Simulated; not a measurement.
# Ag2Sc2O4, LDA with spin-orbit coupling: a self-consistent calculation at fixed positions

Program: an electronic-structure code (development build), plane waves with its own PAW datasets. The cell is strained, with displaced atoms. It was generated, and needn't be a real material.

## Input

Lengths are in Å, energies in eV and positions fractional. Keys for the starting density, mixing and convergence are left out.

```yaml
crystal:
  lattice:
    - [1.716142, 2.957118, -0.039995]
    - [-1.612567, 2.897318, 0.049592]
    - [-0.343225, 0.021227, 12.478758]
  atoms:
    - { symbol: Ag, position: [0.249578, 0.39986, 0.254745] }
    - { symbol: Ag, position: [0.698639, 0.618469, 0.753292] }
    - { symbol: Sc, position: [0.035539, 0.979142, 0.99315] }
    - { symbol: Sc, position: [0.988662, 0.010389, 0.488693] }
    - { symbol: O, position: [0.348672, 0.341524, 0.070271] }
    - { symbol: O, position: [0.679446, 0.626612, 0.589004] }
    - { symbol: O, position: [0.32472, 0.294516, 0.411998] }
    - { symbol: O, position: [0.724277, 0.602226, 0.906268] }
kpoints:
  mp_grid: { grid: [6, 6, 2], shift: [0.5, 0.0, 0.5] }
magnetization:
  noncollinear: true
  spin_orbit: true
scf:
  occupations: { method: fermi_dirac, width: 0.1143 }
hamiltonian:
  pseudopotentials: { kind: paw_fr }
  xc: lda
basis:
  ecutwfc: 420
```

## Result

- Free energy: -21326.6143 eV per cell, -2665.8268 eV per atom (its zero depends on the PAW datasets)
- Energy extrapolated to zero smearing: -21326.6120 eV per cell
- Valence electrons: 84
- k-points at the start of the run: 36
- Spin: spinor wavefunctions, with every site's spin moment under 0.01 μB

Electrons near each atom are the smooth valence density's integral over a sphere (radii in Å: Ag 1.40, Sc 1.40, O 0.95). The spheres may overlap, only waves up to 11 Å⁻¹ are summed, and the values aren't ionic charges.

| Atom | Electrons |
|---|---|
| Ag 1 | 18.05 |
| Ag 2 | 18.29 |
| Sc 3 | 9.87 |
| Sc 4 | 9.71 |
| O 5 | 5.62 |
| O 6 | 5.59 |
| O 7 | 5.70 |
| O 8 | 5.71 |

Long-wave Fourier components of the smooth valence density, as the integral over the cell of the density times exp(-iG·r), in electrons:

| h k l | d, Å | Re | Im |
|---|---|---|---|
| 0 0 1 | 12.465 | 0.09 | 0.56 |
| 0 0 2 | 6.232 | -4.84 | 4.59 |
| 0 0 3 | 4.155 | 1.81 | -0.62 |
| 0 0 4 | 3.116 | 28.8 | -0.92 |
| 1 0 0 | 2.935 | 1.02 | -0.77 |
| 1 1 0 | 2.926 | -8.55 | -2.75 |
| 1 0 -1 | 2.887 | 31.9 | 2.51 |
| 1 1 1 | 2.851 | 29.3 | 2.75 |
| 0 1 0 | 2.846 | -16.8 | -0.70 |
| 1 1 -1 | 2.845 | -27.3 | -2.21 |
| 1 0 1 | 2.829 | -31.0 | -4.05 |
| 0 1 1 | 2.805 | -23.2 | 0.18 |
| 0 1 -1 | 2.746 | 20.1 | 2.46 |
| 1 0 -2 | 2.704 | 10.9 | -3.17 |

This state isn't known to be the ground state.
